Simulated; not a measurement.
# ReO6Sr2Zn, PBEsol: a self-consistent calculation at fixed positions

Program: an electronic-structure code (development build), plane waves with its own PAW datasets. The cell is a slab in vacuum. It was generated, and needn't be a real material.

## Input

Lengths are in Å, energies in eV and positions fractional. Keys for the starting density, mixing and convergence are left out.

```yaml
crystal:
  lattice:
    - [5.666521, 0.0, 0.0]
    - [-0.002274, -5.487752, 0.0]
    - [0.0, 0.0, 19.10146283]
  atoms:
    - { symbol: Re, position: [0.878985, 0.895179, 0.55159749] }
    - { symbol: O, position: [0.390376, 0.379318, 0.44585548] }
    - { symbol: O, position: [0.888824, 0.86226, 0.45109459] }
    - { symbol: O, position: [0.664936, 0.62096, 0.54963607] }
    - { symbol: O, position: [0.158053, 0.686802, 0.54619966] }
    - { symbol: O, position: [0.09305, 0.164128, 0.54739279] }
    - { symbol: O, position: [0.586329, 0.085683, 0.54830475] }
    - { symbol: Sr, position: [0.392412, 0.868953, 0.4449921] }
    - { symbol: Sr, position: [0.876046, 0.37742, 0.44837857] }
    - { symbol: Zn, position: [0.369465, 0.38726, 0.5550079] }
kpoints:
  mp_grid: { grid: [3, 4, 1], shift: [0.0, 0.5, 0.0] }
magnetization:
  spin_polarized: false
scf:
  occupations: { method: fermi_dirac }
  lower_state_search: "off"
hamiltonian:
  pseudopotentials: { kind: paw }
  xc: pbesol
efield:
  axis: 3
  dipole_correction: true
basis:
  ecutwfc: 420
```

## Result

- Free energy: -24368.7616 eV per cell, -2436.8762 eV per atom (its zero depends on the PAW datasets)
- Energy extrapolated to zero smearing: -24368.6689 eV per cell
- Valence electrons: 83
- k-points at the start of the run: 6
- Spin: not polarised

Electrons near each atom are the smooth valence density's integral over a sphere (radii in Å: Re 1.40, O 0.95, Sr 1.40, Zn 1.40). The spheres may overlap, only waves up to 11 Å⁻¹ are summed, and the values aren't ionic charges.

| Atom | Electrons |
|---|---|
| Re 1 | 14.21 |
| O 2 | 5.51 |
| O 3 | 5.63 |
| O 4 | 5.63 |
| O 5 | 5.64 |
| O 6 | 5.67 |
| O 7 | 5.62 |
| Sr 8 | 8.01 |
| Sr 9 | 8.00 |
| Zn 10 | 11.53 |

Long-wave Fourier components of the smooth valence density, as its integral over the cell times exp(-iG·r), in electrons:

| h k l | d, Å | Re | Im |
|---|---|---|---|
| 0 0 1 | 19.102 | -77.7 | 5.68 |
| 0 0 2 | 9.551 | 63.1 | -10.7 |
| 0 0 3 | 6.367 | -42.2 | 14.6 |
| 1 0 0 | 5.667 | 0.92 | 1.04 |
| 0 1 0 | 5.488 | 2.05 | 2.44 |
| 1 0 1 | 5.433 | -1.20 | -0.28 |
| 1 0 -1 | 5.433 | -0.81 | -1.79 |
| 0 1 1 | 5.274 | -2.28 | -1.33 |
| 0 1 -1 | 5.274 | -1.70 | -3.33 |
| 1 0 2 | 4.873 | 1.46 | -0.24 |
| 1 0 -2 | 4.873 | 1.02 | 2.29 |
| 0 0 4 | 4.775 | 19.1 | -16.8 |
| 0 1 2 | 4.758 | 2.27 | 0.26 |
| 0 1 -2 | 4.758 | 1.33 | 3.81 |

This state isn't known to be the ground state.
